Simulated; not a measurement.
# Cr2As2, PBE +U: a self-consistent calculation at fixed positions

Program: an electronic-structure code (development build), plane waves with its own PAW datasets. The cell is a known structure type with other elements put in, at an estimated volume. It was generated, and needn't be a real material.

## Input

Lengths are in Å, energies in eV and positions fractional. Keys for the starting density, mixing and convergence are left out.

```yaml
crystal:
  lattice:
    - [5.23263195, 2.61631598, 2.61631598]
    - [2.61631598, 5.23263195, 2.61631598]
    - [2.61631598, 2.61631598, 5.23263195]
  atoms:
    - { symbol: Cr, position: [0.0, 0.0, 0.0], spin: 3.0 }
    - { symbol: Cr, position: [0.5, 0.5, 0.5], spin: 3.0 }
    - { symbol: As, position: [0.25, 0.25, 0.25] }
    - { symbol: As, position: [0.75, 0.75, 0.75] }
kpoints:
  mp_grid: { grid: [6, 6, 6], shift: [0.0, 0.0, 0.0] }
magnetization:
  spin_polarized: true
scf:
  occupations: { method: fermi_dirac, width: 0.0555 }
hamiltonian:
  pseudopotentials: { kind: paw }
  xc: pbe
  hubbard:
    projectors: all-electron-ortho-atomic
    sites: [{ species: Cr, l: d, u_eff: 3.88 }]
basis:
  ecutwfc: 420
```

## Result

- Free energy: -16463.4963 eV per cell, -4115.8741 eV per atom (its zero depends on the PAW datasets)
- Energy extrapolated to zero smearing: -16463.4863 eV per cell
- Valence electrons: 58
- k-points at the start of the run: 32
- Spin: collinear
- Total spin moment of the cell: about 6.5 μB

Electrons near each atom are the smooth valence density's integral over a sphere (radii in Å: Cr 1.40, As 1.40). The spheres may overlap, only waves up to 11 Å⁻¹ are summed, and the values aren't ionic charges. The spin moments are the program's own, from other spheres that don't overlap.

| Atom | Electrons | Spin moment, μB |
|---|---|---|
| Cr 1 | 13.14 | 3.45 |
| Cr 2 | 13.14 | 3.45 |
| As 3 | 14.21 | -0.38 |
| As 4 | 14.21 | -0.38 |

Long-wave Fourier components of the smooth valence density, as the integral over the cell of the density times exp(-iG·r), in electrons:

| h k l | d, Å | Re | Im |
|---|---|---|---|
| 2 2 2 | 3.021 | -1.40 | 0.00 |
| 0 1 1 | 3.021 | -1.39 | 0.00 |
| 1 0 1 | 3.021 | -1.39 | 0.00 |
| 1 1 0 | 3.021 | -1.39 | 0.00 |
| 1 2 1 | 2.616 | 35.2 | 0.00 |
| 1 1 2 | 2.616 | 35.2 | 0.00 |
| 2 1 1 | 2.616 | 35.2 | 0.00 |
| 3 3 2 | 1.850 | 25.4 | 0.00 |
| 2 3 3 | 1.850 | 25.4 | 0.00 |
| 3 2 3 | 1.850 | 25.4 | 0.00 |
| 0 1 -1 | 1.850 | 25.4 | 0.00 |
| 1 -1 0 | 1.850 | 25.4 | 0.00 |
| 1 0 -1 | 1.850 | 25.4 | 0.00 |
| 3 4 3 | 1.578 | -0.95 | 0.00 |

This state isn't known to be the ground state.
